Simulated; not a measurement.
# S4In2Zn, r2SCAN: a self-consistent calculation at fixed positions

Program: an electronic-structure code (development build), plane waves with its own PAW datasets. The cell is a known structure type with other elements put in, at an estimated volume. It was generated, and needn't be a real material.

## Input

Lengths are in Å, energies in eV and positions fractional. Keys for the starting density, mixing and convergence are left out.

```yaml
crystal:
  lattice:
    - [0.0, 5.500086, 0.0]
    - [5.500086, 0.0, 0.0]
    - [2.750043, 2.750043, -5.499123]
  atoms:
    - { symbol: S, position: [0.35, 0.39, 0.74] }
    - { symbol: S, position: [0.61, 0.09, 0.26] }
    - { symbol: S, position: [0.91, 0.87, 0.74] }
    - { symbol: S, position: [0.13, 0.65, 0.26] }
    - { symbol: In, position: [0.75, 0.25, 0.5] }
    - { symbol: Zn, position: [0.0, 0.0, 0.0] }
    - { symbol: In, position: [0.5, 0.5, 0.0] }
kpoints:
  mp_grid: { grid: [4, 4, 4], shift: [0.0, 0.0, 0.5] }
magnetization:
  spin_polarized: false
scf:
  occupations: { method: fermi_dirac }
  lower_state_search: "off"
hamiltonian:
  pseudopotentials: { kind: paw }
  xc: r2scan
basis:
  ecutwfc: 500
```

## Result

- Free energy: -18178.2627 eV per cell, -2596.8947 eV per atom (its zero depends on the PAW datasets)
- Energy extrapolated to zero smearing: -18178.2627 eV per cell
- Valence electrons: 62
- k-points at the start of the run: 12
- Spin: not polarised

Electrons near each atom are the smooth valence density's integral over a sphere (radii in Å: S 1.32, In 1.40, Zn 1.40). The spheres may overlap, only waves up to 11 Å⁻¹ are summed, and the values aren't ionic charges.

| Atom | Electrons |
|---|---|
| S 1 | 5.37 |
| S 2 | 5.37 |
| S 3 | 5.37 |
| S 4 | 5.37 |
| In 5 | 11.51 |
| Zn 6 | 11.39 |
| In 7 | 11.51 |

Long-wave Fourier components of the smooth valence density, as the integral over the cell of the density times exp(-iG·r), in electrons:

| h k l | d, Å | Re | Im |
|---|---|---|---|
| 0 0 1 | 5.499 | 9.29 | 0.00 |
| 0 1 0 | 4.919 | 0.82 | -8.48 |
| 0 1 1 | 4.919 | 0.82 | 8.48 |
| 1 0 0 | 4.919 | 0.82 | 8.48 |
| 1 0 1 | 4.919 | 0.82 | -8.48 |
| 1 1 1 | 3.889 | 9.17 | 0.00 |
| 1 -1 0 | 3.889 | 9.17 | 0.00 |
| 1 1 0 | 3.175 | 24.5 | 11.5 |
| 1 1 2 | 3.175 | 24.5 | -11.5 |
| 1 -1 1 | 3.175 | 24.5 | 11.5 |
| 1 -1 -1 | 3.175 | 24.5 | -11.5 |
| 0 1 2 | 3.050 | 0.37 | -8.34 |
| 0 1 -1 | 3.050 | 0.37 | 8.34 |
| 1 0 2 | 3.050 | 0.37 | 8.34 |

This state isn't known to be the ground state.
